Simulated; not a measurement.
# AgLa, PBE: a self-consistent calculation at fixed positions

Program: an electronic-structure code (development build), plane waves with its own PAW datasets. The cell is a known structure type with other elements put in, then strained and with its atoms displaced. It was generated, and needn't be a real material.

## Input

Lengths are in Å, energies in eV and positions fractional. Keys for the starting density, mixing and convergence are left out.

```yaml
crystal:
  lattice:
    - [0.023643, 3.13256, 3.040847]
    - [3.041615, 0.032377, 3.032112]
    - [3.082469, 3.16468, -0.008477]
  atoms:
    - { symbol: Ag, position: [0.113205, 0.913011, 0.032998] }
    - { symbol: La, position: [0.556141, 0.476783, 0.448172] }
kpoints:
  mp_grid: { grid: [5, 5, 5], shift: [0.5, 0.5, 0.5] }
magnetization:
  spin_polarized: false
scf:
  occupations: { method: fermi_dirac }
  lower_state_search: "off"
hamiltonian:
  pseudopotentials: { kind: paw }
  xc: pbe
basis:
  ecutwfc: 420
```

## Result

- Free energy: -13840.4104 eV per cell, -6920.2052 eV per atom (its zero depends on the PAW datasets)
- Energy extrapolated to zero smearing: -13840.3639 eV per cell
- Valence electrons: 30
- k-points at the start of the run: 63
- Spin: not polarised

Electrons near each atom are the smooth valence density's integral over a sphere (radii in Å: Ag 1.40, La 1.40). The spheres may overlap, only waves up to 11 Å⁻¹ are summed, and the values aren't ionic charges.

| Atom | Electrons |
|---|---|
| Ag 1 | 18.23 |
| La 2 | 8.25 |

Long-wave Fourier components of the smooth valence density, as its integral over the cell times exp(-iG·r), in electrons:

| h k l | d, Å | Re | Im |
|---|---|---|---|
| 0 0 1 | 3.580 | 8.92 | -4.59 |
| 1 1 1 | 3.567 | 8.01 | -5.76 |
| 1 0 0 | 3.531 | 5.84 | -7.41 |
| 0 1 0 | 3.518 | 6.94 | 6.55 |
| 1 0 1 | 3.132 | 12.1 | -10.5 |
| 0 1 1 | 3.050 | 15.6 | 6.08 |
| 1 1 0 | 3.041 | 16.5 | -2.91 |
| 1 1 2 | 2.208 | 9.69 | -4.28 |
| 2 1 1 | 2.182 | 6.24 | -8.65 |
| 0 1 -1 | 2.181 | 8.67 | 6.00 |
| 1 -1 0 | 2.163 | 4.49 | -9.64 |
| 1 0 -1 | 2.159 | 9.50 | -5.61 |
| 1 2 1 | 2.147 | 10.8 | 2.06 |
| 1 0 2 | 1.891 | 2.19 | -7.23 |

This state isn't known to be the ground state.
